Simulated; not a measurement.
# H8I8, a composed functional: a self-consistent calculation at fixed positions

Program: an electronic-structure code (development build), plane waves with its own PAW datasets. The cell is a slab in vacuum. It was generated, and needn't be a real material.

## Input

Lengths are in Å, energies in eV and positions fractional. Keys for the starting density, mixing and convergence are left out.

```yaml
crystal:
  lattice:
    - [8.973568, 0.0, 0.0]
    - [0.168845, -11.920915, 0.0]
    - [0.0, 0.0, 15.257112]
  atoms:
    - { symbol: H, position: [0.252365, 0.345987, 0.17568] }
    - { symbol: H, position: [0.966667, 0.801062, 0.011863] }
    - { symbol: H, position: [0.392471, 0.043944, 0.07378] }
    - { symbol: H, position: [0.667654, 0.592983, 0.220673] }
    - { symbol: H, position: [0.459257, 0.77559, 0.037788] }
    - { symbol: H, position: [0.724045, 0.871163, 0.181512] }
    - { symbol: H, position: [0.176329, 0.618809, 0.212131] }
    - { symbol: H, position: [0.914007, 0.531932, 0.060373] }
    - { symbol: I, position: [0.333146, 0.439808, 0.107364] }
    - { symbol: I, position: [0.621747, 0.180096, 0.262377] }
    - { symbol: I, position: [0.299321, 0.939952, 0.138254] }
    - { symbol: I, position: [0.581503, 0.681484, 0.278106] }
    - { symbol: I, position: [0.111383, 0.166584, 0.277601] }
    - { symbol: I, position: [0.814322, 0.952738, 0.121627] }
    - { symbol: I, position: [0.097805, 0.696248, 0.255969] }
    - { symbol: I, position: [0.842744, 0.431717, 0.123405] }
kpoints:
  mp_grid: { grid: [2, 2, 1], shift: [0.5, 0.5, 0.0] }
magnetization:
  spin_polarized: false
scf:
  occupations: { method: methfessel_paxton, width: 0.0333 }
  lower_state_search: "off"
hamiltonian:
  pseudopotentials: { kind: paw }
  xc: { exchange: { rpbe: 0.2, pbe: 0.8 }, correlation: pbe }
basis:
  ecutwfc: 420
```

## Result

- Free energy: -60235.9648 eV per cell, -3764.7478 eV per atom (its zero depends on the PAW datasets)
- Energy extrapolated to zero smearing: -60235.9665 eV per cell
- Valence electrons: 144
- k-points at the start of the run: 2
- Spin: not polarised

Electrons near each atom are the smooth valence density's integral over a sphere (radii in Å: H 0.66, I 1.40). The spheres may overlap, only waves up to 11 Å⁻¹ are summed, and the values aren't ionic charges.

| Atom | Electrons |
|---|---|
| H 1 | 0.60 |
| H 2 | 0.43 |
| H 3 | 0.55 |
| H 4 | 0.69 |
| H 5 | 0.43 |
| H 6 | 0.69 |
| H 7 | 0.93 |
| H 8 | 0.63 |
| I 9 | 15.12 |
| I 10 | 14.93 |
| I 11 | 14.92 |
| I 12 | 15.20 |
| I 13 | 14.94 |
| I 14 | 15.08 |
| I 15 | 15.44 |
| I 16 | 15.11 |

Long-wave Fourier components of the smooth valence density, as the integral over the cell of the density times exp(-iG·r), in electrons:

| h k l | d, Å | Re | Im |
|---|---|---|---|
| 0 0 1 | 15.257 | 44.6 | -117 |
| 0 1 0 | 11.921 | 2.57 | 1.93 |
| 0 1 1 | 9.394 | -0.19 | -3.83 |
| 0 1 -1 | 9.394 | -3.76 | 4.13 |
| 1 0 0 | 8.973 | 1.90 | -1.82 |
| 1 0 1 | 7.734 | 0.71 | -2.07 |
| 1 0 -1 | 7.734 | 3.62 | 0.45 |
| 0 0 2 | 7.629 | -57.9 | -50.9 |
| 1 1 0 | 7.218 | 4.95 | -0.77 |
| 1 -1 0 | 7.121 | -0.62 | 0.94 |
| 1 1 1 | 6.525 | -2.25 | 0.59 |
| 1 1 -1 | 6.525 | 2.54 | 10.5 |
| 1 -1 1 | 6.452 | -2.97 | 1.95 |
| 1 -1 -1 | 6.452 | -2.09 | -1.77 |

This state isn't known to be the ground state.
